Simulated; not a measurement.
# Cu4Ge2F8, a composed functional: a self-consistent calculation at fixed positions

Program: an electronic-structure code (development build), plane waves with its own PAW datasets. The cell is a known structure type with other elements put in, then strained and with its atoms displaced. It was generated, and needn't be a real material.

## Input

Lengths are in Å, energies in eV and positions fractional. Keys for the starting density, mixing and convergence are left out.

```yaml
crystal:
  lattice:
    - [0.143021, 5.798803, 0.067042]
    - [5.793898, 0.143021, -0.137932]
    - [3.084307, 2.914605, -5.134812]
  atoms:
    - { symbol: Cu, position: [0.879316, 0.630373, 0.749856] }
    - { symbol: Cu, position: [0.383109, 0.617472, 0.242257] }
    - { symbol: Cu, position: [0.385956, 0.637814, 0.728774] }
    - { symbol: Cu, position: [0.367272, 0.118637, 0.248762] }
    - { symbol: Ge, position: [0.995184, 0.010305, 0.995489] }
    - { symbol: Ge, position: [0.756631, 0.255898, 0.480587] }
    - { symbol: F, position: [0.608669, 0.360084, 0.278561] }
    - { symbol: F, position: [0.104785, 0.353133, 0.799846] }
    - { symbol: F, position: [0.121942, 0.355929, 0.285294] }
    - { symbol: F, position: [0.098607, 0.841759, 0.789709] }
    - { symbol: F, position: [0.162141, 0.896672, 0.212739] }
    - { symbol: F, position: [0.6352, 0.409813, 0.714191] }
    - { symbol: F, position: [0.63109, 0.890476, 0.220785] }
    - { symbol: F, position: [0.631739, 0.878167, 0.717556] }
kpoints:
  mp_grid: { grid: [4, 4, 4], shift: [0.0, 0.5, 0.5] }
magnetization:
  spin_polarized: false
scf:
  occupations: { method: methfessel_paxton, width: 0.036 }
  lower_state_search: "off"
hamiltonian:
  pseudopotentials: { kind: paw }
  xc: { exchange: { pbe: 0.64, slater: 0.36 }, correlation: lda }
basis:
  ecutwfc: 420
```

## Result

- Free energy: -41524.8055 eV per cell, -2966.0575 eV per atom (its zero depends on the PAW datasets)
- Energy extrapolated to zero smearing: -41524.8055 eV per cell
- Valence electrons: 160
- k-points at the start of the run: 32
- Spin: not polarised

Electrons near each atom are the smooth valence density's integral over a sphere (radii in Å: Cu 1.40, Ge 1.40, F 0.96). The spheres may overlap, only waves up to 11 Å⁻¹ are summed, and the values aren't ionic charges.

| Atom | Electrons |
|---|---|
| Cu 1 | 18.68 |
| Cu 2 | 18.71 |
| Cu 3 | 18.78 |
| Cu 4 | 18.79 |
| Ge 5 | 14.08 |
| Ge 6 | 13.88 |
| F 7 | 6.82 |
| F 8 | 6.84 |
| F 9 | 6.79 |
| F 10 | 6.76 |
| F 11 | 6.77 |
| F 12 | 6.75 |
| F 13 | 6.77 |
| F 14 | 6.78 |

Long-wave Fourier components of the smooth valence density, as its integral over the cell times exp(-iG·r), in electrons:

| h k l | d, Å | Re | Im |
|---|---|---|---|
| 0 1 1 | 5.135 | -13.4 | -12.3 |
| 0 0 1 | 5.094 | -0.32 | -1.46 |
| 1 0 0 | 5.089 | -12.0 | -10.7 |
| 1 0 1 | 4.984 | -9.53 | 12.1 |
| 0 1 0 | 4.931 | -10.6 | 12.1 |
| 1 1 1 | 4.199 | -1.91 | -0.37 |
| 1 -1 0 | 3.994 | 2.18 | 0.99 |
| 1 1 2 | 3.267 | 19.0 | -1.06 |
| 1 -1 -1 | 3.221 | 19.2 | -1.39 |
| 1 1 0 | 3.214 | 19.0 | -5.37 |
| 1 -1 1 | 3.070 | 18.9 | 0.23 |
| 0 1 2 | 2.991 | 40.0 | -33.2 |
| 1 0 -1 | 2.961 | 36.2 | -34.9 |
| 1 0 2 | 2.899 | 31.3 | 40.0 |

This state isn't known to be the ground state.
